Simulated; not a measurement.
# Al6Li6Si6, a composed functional: a self-consistent calculation at fixed positions

Program: an electronic-structure code (development build), plane waves with its own PAW datasets. The cell is a slab in vacuum. It was generated, and needn't be a real material.

## Input

Lengths are in Å, energies in eV and positions fractional. Keys for the starting density, mixing and convergence are left out.

```yaml
crystal:
  lattice:
    - [4.124301, 0.0, 0.0]
    - [2.143088, 3.597302, 0.0]
    - [0.0, 0.0, 30.715429]
  atoms:
    - { symbol: Al, position: [0.200381, 0.194669, 0.06578] }
    - { symbol: Al, position: [0.521808, 0.528205, 0.184998] }
    - { symbol: Al, position: [0.919914, 0.868928, 0.286206] }
    - { symbol: Al, position: [0.229303, 0.19206, 0.404767] }
    - { symbol: Al, position: [0.547755, 0.545859, 0.519904] }
    - { symbol: Al, position: [0.898473, 0.853476, 0.627276] }
    - { symbol: Li, position: [0.535669, 0.544838, 0.007024] }
    - { symbol: Li, position: [0.888136, 0.854742, 0.127883] }
    - { symbol: Li, position: [0.197972, 0.273438, 0.236467] }
    - { symbol: Li, position: [0.57234, 0.550287, 0.350298] }
    - { symbol: Li, position: [0.822565, 0.941702, 0.459638] }
    - { symbol: Li, position: [0.228573, 0.228574, 0.574625] }
    - { symbol: Si, position: [0.530911, 0.560652, 0.097198] }
    - { symbol: Si, position: [0.91023, 0.871947, 0.216188] }
    - { symbol: Si, position: [0.255272, 0.237774, 0.31604] }
    - { symbol: Si, position: [0.623177, 0.496064, 0.431201] }
    - { symbol: Si, position: [0.895212, 0.913222, 0.542515] }
    - { symbol: Si, position: [0.23698, 0.173112, 0.646712] }
kpoints:
  mp_grid: { grid: [5, 5, 1], shift: [0.0, 0.0, 0.0] }
magnetization:
  spin_polarized: false
scf:
  occupations: { method: fermi_dirac, width: 0.0157 }
  lower_state_search: "off"
hamiltonian:
  pseudopotentials: { kind: paw }
  xc: { exchange: r2scan, correlation: pbesol }
basis:
  ecutwfc: 500
```

## Result

- Free energy: -8336.5508 eV per cell, -463.1417 eV per atom (its zero depends on the PAW datasets)
- Energy extrapolated to zero smearing: -8336.5457 eV per cell
- Valence electrons: 60
- k-points at the start of the run: 13
- Spin: not polarised

Electrons near each atom are the smooth valence density's integral over a sphere (radii in Å: Al 1.40, Li 1.40, Si 1.40). The spheres may overlap, only waves up to 11 Å⁻¹ are summed, and the values aren't ionic charges.

| Atom | Electrons |
|---|---|
| Al 1 | 1.99 |
| Al 2 | 2.08 |
| Al 3 | 2.38 |
| Al 4 | 2.13 |
| Al 5 | 2.14 |
| Al 6 | 2.19 |
| Li 7 | 2.37 |
| Li 8 | 2.84 |
| Li 9 | 3.18 |
| Li 10 | 2.87 |
| Li 11 | 3.03 |
| Li 12 | 3.09 |
| Si 13 | 3.39 |
| Si 14 | 3.76 |
| Si 15 | 3.46 |
| Si 16 | 3.56 |
| Si 17 | 3.55 |
| Si 18 | 3.30 |

Long-wave Fourier components of the smooth valence density, as its integral over the cell times exp(-iG·r), in electrons:

| h k l | d, Å | Re | Im |
|---|---|---|---|
| 0 0 1 | 30.715 | -13.5 | -20.2 |
| 0 0 2 | 15.358 | 4.37 | -10.7 |
| 0 0 3 | 10.239 | 0.53 | 1.96 |
| 0 0 4 | 7.679 | -2.42 | -3.46 |
| 0 0 5 | 6.143 | 1.88 | -4.39 |
| 0 0 6 | 5.119 | -1.76 | 1.04 |
| 0 0 7 | 4.388 | -0.41 | 1.21 |
| 0 0 8 | 3.839 | -0.55 | 2.49 |
| 1 1 0 | 3.613 | 0.06 | 1.02 |
| 0 1 0 | 3.597 | -0.30 | -0.98 |
| 1 1 1 | 3.588 | 3.80 | -2.48 |
| 1 1 -1 | 3.588 | 1.56 | 0.17 |
| 0 1 1 | 3.573 | -2.21 | 5.05 |
| 0 1 -1 | 3.573 | -4.47 | 0.55 |

This state isn't known to be the ground state.
